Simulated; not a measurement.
# Sc2W2P6, PBEsol: a self-consistent calculation at fixed positions

Program: an electronic-structure code (development build), plane waves with its own PAW datasets. The cell is a known structure type with other elements put in, at an estimated volume. It was generated, and needn't be a real material.

## Input

Lengths are in Å, energies in eV and positions fractional. Keys for the starting density, mixing and convergence are left out.

```yaml
crystal:
  lattice:
    - [3.101104, 5.371268, 0.0]
    - [-3.101104, 5.371268, 0.0]
    - [0.0, -3.580842, 5.544166]
  atoms:
    - { symbol: Sc, position: [0.2105, 0.2105, 0.6315] }
    - { symbol: Sc, position: [0.7105, 0.7105, 0.1315] }
    - { symbol: W, position: [0.0, 0.0, 0.0] }
    - { symbol: W, position: [0.5, 0.5, 0.5] }
    - { symbol: P, position: [0.1205, 0.3997, 0.3135] }
    - { symbol: P, position: [0.7933, 0.1205, 0.3135] }
    - { symbol: P, position: [0.3997, 0.7933, 0.3135] }
    - { symbol: P, position: [0.2933, 0.8997, 0.8135] }
    - { symbol: P, position: [0.8997, 0.6205, 0.8135] }
    - { symbol: P, position: [0.6205, 0.2933, 0.8135] }
kpoints:
  mp_grid: { grid: [4, 4, 3], shift: [0.5, 0.5, 0.5] }
magnetization:
  spin_polarized: false
scf:
  occupations: { method: cold, width: 0.2273 }
  lower_state_search: "off"
hamiltonian:
  pseudopotentials: { kind: paw }
  xc: pbesol
basis:
  ecutwfc: 420
```

## Result

- Free energy: -29177.9282 eV per cell, -2917.7928 eV per atom (its zero depends on the PAW datasets)
- Energy extrapolated to zero smearing: -29177.9397 eV per cell
- Valence electrons: 80
- k-points at the start of the run: 16
- Spin: not polarised

Electrons near each atom are the smooth valence density's integral over a sphere (radii in Å: Sc 1.40, W 1.40, P 1.39). The spheres may overlap, only waves up to 11 Å⁻¹ are summed, and the values aren't ionic charges.

| Atom | Electrons |
|---|---|
| Sc 1 | 9.93 |
| Sc 2 | 9.93 |
| W 3 | 12.62 |
| W 4 | 12.62 |
| P 5 | 4.75 |
| P 6 | 4.75 |
| P 7 | 4.75 |
| P 8 | 4.75 |
| P 9 | 4.75 |
| P 10 | 4.75 |

Long-wave Fourier components of the smooth valence density, as its integral over the cell times exp(-iG·r), in electrons:

| h k l | d, Å | Re | Im |
|---|---|---|---|
| 1 1 0 | 4.512 | 7.28 | -9.67 |
| 0 1 -1 | 4.512 | 7.29 | 9.67 |
| 1 0 -1 | 4.512 | 7.29 | 9.67 |
| 0 1 1 | 3.288 | 21.9 | 11.3 |
| 1 0 1 | 3.288 | 21.9 | 11.3 |
| 1 1 -2 | 3.288 | 21.9 | -11.3 |
| 1 -1 0 | 3.101 | 22.6 | 0.00 |
| 1 2 -1 | 3.101 | 22.6 | 0.00 |
| 2 1 -1 | 3.101 | 22.6 | 0.00 |
| 0 0 2 | 2.772 | 6.14 | -5.31 |
| 1 2 0 | 2.707 | 6.31 | -2.69 |
| 2 1 0 | 2.707 | -6.31 | 2.69 |
| 1 2 -2 | 2.707 | -6.29 | -2.70 |
| 1 -1 1 | 2.707 | 6.29 | -2.69 |

This state isn't known to be the ground state.
